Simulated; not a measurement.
# Ba, PBE: a self-consistent calculation at fixed positions

Program: an electronic-structure code (development build), plane waves with its own PAW datasets. The system is an isolated atom, molecule or cluster in a periodic box.

## Input

Lengths are in Å, energies in eV and positions fractional. Keys for the starting density, mixing and convergence are left out.

```yaml
crystal:
  lattice:
    - [6.797595, 0.0, 0.0]
    - [0.0, 7.337588, 0.0]
    - [0.0, 0.0, 5.766203]
  atoms:
    - { symbol: Ba, position: [0.774634, 0.726865, 0.819313] }
kpoints:
  mp_grid: { grid: [1, 1, 1], shift: [0.0, 0.0, 0.0] }
magnetization:
  spin_polarized: false
scf:
  occupations: { method: fermi_dirac }
  lower_state_search: "off"
hamiltonian:
  pseudopotentials: { kind: paw }
  xc: pbe
basis:
  ecutwfc: 420
```

## Result

- Free energy: -5949.3680 eV per cell, -5949.3680 eV per atom (its zero depends on the PAW datasets)
- Energy extrapolated to zero smearing: -5949.3668 eV per cell
- Valence electrons: 10
- k-points at the start of the run: 1
- Spin: not polarised

Electrons near each atom are the smooth valence density's integral over a sphere (radii in Å: Ba 1.40). The spheres may overlap, only waves up to 11 Å⁻¹ are summed, and the values aren't ionic charges.

| Atom | Electrons |
|---|---|
| Ba 1 | 7.18 |

Long-wave Fourier components of the smooth valence density, as its integral over the cell times exp(-iG·r), in electrons:

| h k l | d, Å | Re | Im |
|---|---|---|---|
| 0 1 0 | 7.338 | -1.12 | 7.67 |
| 1 0 0 | 6.798 | 1.14 | 7.31 |
| 0 0 1 | 5.766 | 2.74 | 5.89 |
| 1 1 0 | 4.987 | -6.17 | 0.06 |
| 1 -1 0 | 4.987 | 5.89 | -1.82 |
| 0 1 1 | 4.534 | -5.33 | 1.59 |
| 0 1 -1 | 4.534 | 4.65 | 3.05 |
| 1 0 1 | 4.397 | -4.49 | 3.01 |
| 1 0 -1 | 4.397 | 5.19 | 1.50 |
| 1 1 1 | 3.772 | -2.02 | -4.23 |
| 1 1 -1 | 3.772 | -1.94 | 4.27 |
| 1 -1 1 | 3.772 | 3.15 | 3.48 |
| 1 -1 -1 | 3.772 | 0.63 | -4.65 |
| 0 2 0 | 3.669 | -4.51 | -1.35 |

This state isn't known to be the ground state.
